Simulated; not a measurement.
# F3Ti, r2SCAN0: a self-consistent calculation at fixed positions

Program: an electronic-structure code (development build), plane waves with its own PAW datasets. The cell is a known structure type with other elements put in, at an estimated volume. It was generated, and needn't be a real material.

## Input

Lengths are in Å, energies in eV and positions fractional. Keys for the starting density, mixing and convergence are left out.

```yaml
crystal:
  lattice:
    - [3.859681, 0.0, 0.0]
    - [0.0, 3.859681, 0.0]
    - [0.0, 0.0, 3.859681]
  atoms:
    - { symbol: F, position: [0.5, 0.0, 0.0] }
    - { symbol: F, position: [0.0, 0.5, 0.0] }
    - { symbol: F, position: [0.0, 0.0, 0.5] }
    - { symbol: Ti, position: [0.0, 0.0, 0.0], spin: 1.0 }
kpoints:
  mp_grid: { grid: [5, 5, 5], shift: [0, 0, 0] }
magnetization:
  spin_polarized: true
scf:
  occupations: { method: gaussian, width: 0.1186 }
hamiltonian:
  pseudopotentials: { kind: paw }
  xc: r2scan0
basis:
  ecutwfc: 500
```

## Result

- Free energy: -4937.4571 eV per cell, -1234.3643 eV per atom (its zero depends on the PAW datasets)
- Energy extrapolated to zero smearing: -4937.4571 eV per cell
- Valence electrons: 33
- k-points at the start of the run: 10
- Spin: collinear
- Total spin moment of the cell: about 1.0 μB

Electrons near each atom are the smooth valence density's integral over a sphere (radii in Å: F 0.96, Ti 1.40). The spheres may overlap, only waves up to 11 Å⁻¹ are summed, and the values aren't ionic charges. The spin moments are the program's own, from other spheres that don't overlap.

| Atom | Electrons | Spin moment, μB |
|---|---|---|
| F 1 | 6.84 | 0.03 |
| F 2 | 6.84 | 0.00 |
| F 3 | 6.84 | 0.00 |
| Ti 4 | 11.77 | 0.72 |

Long-wave Fourier components of the smooth valence density, as its integral over the cell times exp(-iG·r), in electrons:

| h k l | d, Å | Re | Im |
|---|---|---|---|
| 0 0 1 | 3.860 | 14.5 | 0.00 |
| 0 1 0 | 3.860 | 14.5 | 0.00 |
| 1 0 0 | 3.860 | 14.4 | 0.00 |
| 0 1 1 | 2.729 | 1.54 | 0.00 |
| 0 1 -1 | 2.729 | 1.29 | 0.00 |
| 1 0 1 | 2.729 | 1.37 | 0.00 |
| 1 0 -1 | 2.729 | 1.37 | 0.00 |
| 1 1 0 | 2.729 | 1.37 | 0.00 |
| 1 -1 0 | 2.729 | 1.37 | 0.00 |
| 1 1 1 | 2.228 | -7.89 | 0.00 |
| 1 1 -1 | 2.228 | -8.03 | 0.00 |
| 1 -1 1 | 2.228 | -8.03 | 0.00 |
| 1 -1 -1 | 2.228 | -7.89 | 0.00 |
| 0 0 2 | 1.930 | 16.4 | 0.00 |

This state isn't known to be the ground state. A hybrid can settle in a wrong state on a partly filled d or f shell, so these values are doubtful.
